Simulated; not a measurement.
# Zn6Ge3Eu2, PBE: a self-consistent calculation at fixed positions

Program: an electronic-structure code (development build), plane waves with its own PAW datasets. The cell is a known structure type with other elements put in, then strained and with its atoms displaced. It was generated, and needn't be a real material.

## Input

Lengths are in Å, energies in eV and positions fractional. Keys for the starting density, mixing and convergence are left out.

```yaml
crystal:
  lattice:
    - [7.725631, 0.063162, 0.020918]
    - [-3.808115, 6.621669, -0.002565]
    - [0.01126, 0.004907, 4.16791]
  atoms:
    - { symbol: Zn, position: [0.196903, 0.02546, 0.997391] }
    - { symbol: Zn, position: [0.811521, 0.81672, 0.03624] }
    - { symbol: Zn, position: [0.023711, 0.194249, 0.973149] }
    - { symbol: Ge, position: [0.388097, 0.02781, 0.543697] }
    - { symbol: Ge, position: [0.616672, 0.605647, 0.514206] }
    - { symbol: Ge, position: [0.990366, 0.36925, 0.445043] }
    - { symbol: Eu, position: [0.360851, 0.675285, 0.968519] }
    - { symbol: Eu, position: [0.661103, 0.348931, 0.004322] }
    - { symbol: Zn, position: [0.734696, 0.010475, 0.507318] }
    - { symbol: Zn, position: [0.265897, 0.247986, 0.487842] }
    - { symbol: Zn, position: [0.00589, 0.689008, 0.541512] }
kpoints:
  mp_grid: { grid: [3, 3, 4], shift: [0.0, 0.0, 0.5] }
magnetization:
  spin_polarized: false
scf:
  occupations: { method: fermi_dirac }
  lower_state_search: "off"
hamiltonian:
  pseudopotentials: { kind: paw }
  xc: pbe
basis:
  ecutwfc: 420
```

## Result

- Free energy: -50322.1295 eV per cell, -4574.7390 eV per atom (its zero depends on the PAW datasets)
- Energy extrapolated to zero smearing: -50321.2535 eV per cell
- Valence electrons: 148
- k-points at the start of the run: 18
- Spin: not polarised

Electrons near each atom are the smooth valence density's integral over a sphere (radii in Å: Zn 1.40, Ge 1.40, Eu 1.40). The spheres may overlap, only waves up to 11 Å⁻¹ are summed, and the values aren't ionic charges.

| Atom | Electrons |
|---|---|
| Zn 1 | 11.55 |
| Zn 2 | 11.38 |
| Zn 3 | 11.54 |
| Ge 4 | 13.12 |
| Ge 5 | 13.03 |
| Ge 6 | 13.10 |
| Eu 7 | 14.73 |
| Eu 8 | 14.78 |
| Zn 9 | 11.21 |
| Zn 10 | 11.45 |
| Zn 11 | 11.17 |

Long-wave Fourier components of the smooth valence density, as its integral over the cell times exp(-iG·r), in electrons:

| h k l | d, Å | Re | Im |
|---|---|---|---|
| 1 0 0 | 6.729 | 3.69 | 0.04 |
| 0 1 0 | 6.653 | 4.67 | -6.10 |
| 1 -1 0 | 6.633 | 10.1 | -2.10 |
| 0 0 1 | 4.168 | -8.69 | 4.17 |
| 1 1 0 | 3.874 | -7.62 | -20.9 |
| 2 -1 0 | 3.862 | -6.32 | 13.9 |
| 1 -2 0 | 3.819 | 4.32 | -8.19 |
| 1 0 1 | 3.553 | 5.88 | -5.99 |
| 0 1 1 | 3.536 | -0.70 | 6.08 |
| 1 -1 1 | 3.535 | 11.5 | -0.35 |
| 1 0 -1 | 3.534 | -3.35 | 3.11 |
| 0 1 -1 | 3.528 | 8.08 | -0.10 |
| 1 -1 -1 | 3.524 | 5.50 | 3.68 |
| 2 0 0 | 3.364 | -6.95 | -0.50 |

This state isn't known to be the ground state.
